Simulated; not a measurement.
# O2Se5CuS, r2SCAN: a self-consistent calculation at fixed positions

Program: an electronic-structure code (development build), plane waves with its own PAW datasets. The cell is a known structure type with other elements put in, at an estimated volume. It was generated, and needn't be a real material.

## Input

Lengths are in Å, energies in eV and positions fractional. Keys for the starting density, mixing and convergence are left out.

```yaml
crystal:
  lattice:
    - [4.764568, 0.0, 0.0]
    - [0.0, 4.764568, 0.0]
    - [0.0, 0.0, 8.578211]
  atoms:
    - { symbol: O, position: [0.0, 0.0, 0.2198] }
    - { symbol: O, position: [0.0, 0.0, 0.7802] }
    - { symbol: Se, position: [0.5, 0.0, 0.2622] }
    - { symbol: Se, position: [0.0, 0.5, 0.2622] }
    - { symbol: Se, position: [0.5, 0.0, 0.7378] }
    - { symbol: Se, position: [0.0, 0.5, 0.7378] }
    - { symbol: Cu, position: [0.0, 0.0, 0.0] }
    - { symbol: Se, position: [0.0, 0.0, 0.5] }
    - { symbol: S, position: [0.5, 0.5, 0.5] }
kpoints:
  mp_grid: { grid: [4, 4, 2], shift: [0.0, 0.0, 0.0] }
magnetization:
  spin_polarized: false
scf:
  occupations: { method: fermi_dirac, width: 0.0139 }
  lower_state_search: "off"
hamiltonian:
  pseudopotentials: { kind: paw }
  xc: r2scan
basis:
  ecutwfc: 500
```

## Result

- Free energy: -36052.0350 eV per cell, -4005.7817 eV per atom (its zero depends on the PAW datasets)
- Energy extrapolated to zero smearing: -36052.0321 eV per cell
- Valence electrons: 117
- k-points at the start of the run: 12
- Spin: not polarised

Electrons near each atom are the smooth valence density's integral over a sphere (radii in Å: O 0.95, Se 1.40, Cu 1.40, S 1.32). The spheres may overlap, only waves up to 11 Å⁻¹ are summed, and the values aren't ionic charges.

| Atom | Electrons |
|---|---|
| O 1 | 5.48 |
| O 2 | 5.48 |
| Se 3 | 14.57 |
| Se 4 | 14.57 |
| Se 5 | 14.57 |
| Se 6 | 14.57 |
| Cu 7 | 18.66 |
| Se 8 | 14.57 |
| S 9 | 4.78 |

Long-wave Fourier components of the smooth valence density, as its integral over the cell times exp(-iG·r), in electrons:

| h k l | d, Å | Re | Im |
|---|---|---|---|
| 0 0 1 | 8.578 | -4.69 | 0.00 |
| 0 1 0 | 4.765 | 36.3 | 0.00 |
| 1 0 0 | 4.765 | 36.3 | 0.00 |
| 0 0 2 | 4.289 | -27.2 | 0.00 |
| 0 1 1 | 4.165 | 9.26 | 0.00 |
| 0 1 -1 | 4.165 | 9.26 | 0.00 |
| 1 0 1 | 4.165 | 9.26 | 0.00 |
| 1 0 -1 | 4.165 | 9.26 | 0.00 |
| 1 1 0 | 3.369 | -7.25 | 0.00 |
| 1 -1 0 | 3.369 | -7.25 | 0.00 |
| 0 1 2 | 3.188 | 15.1 | 0.00 |
| 0 1 -2 | 3.188 | 15.1 | 0.00 |
| 1 0 2 | 3.188 | 15.1 | 0.00 |
| 1 0 -2 | 3.188 | 15.1 | 0.00 |

This state isn't known to be the ground state.
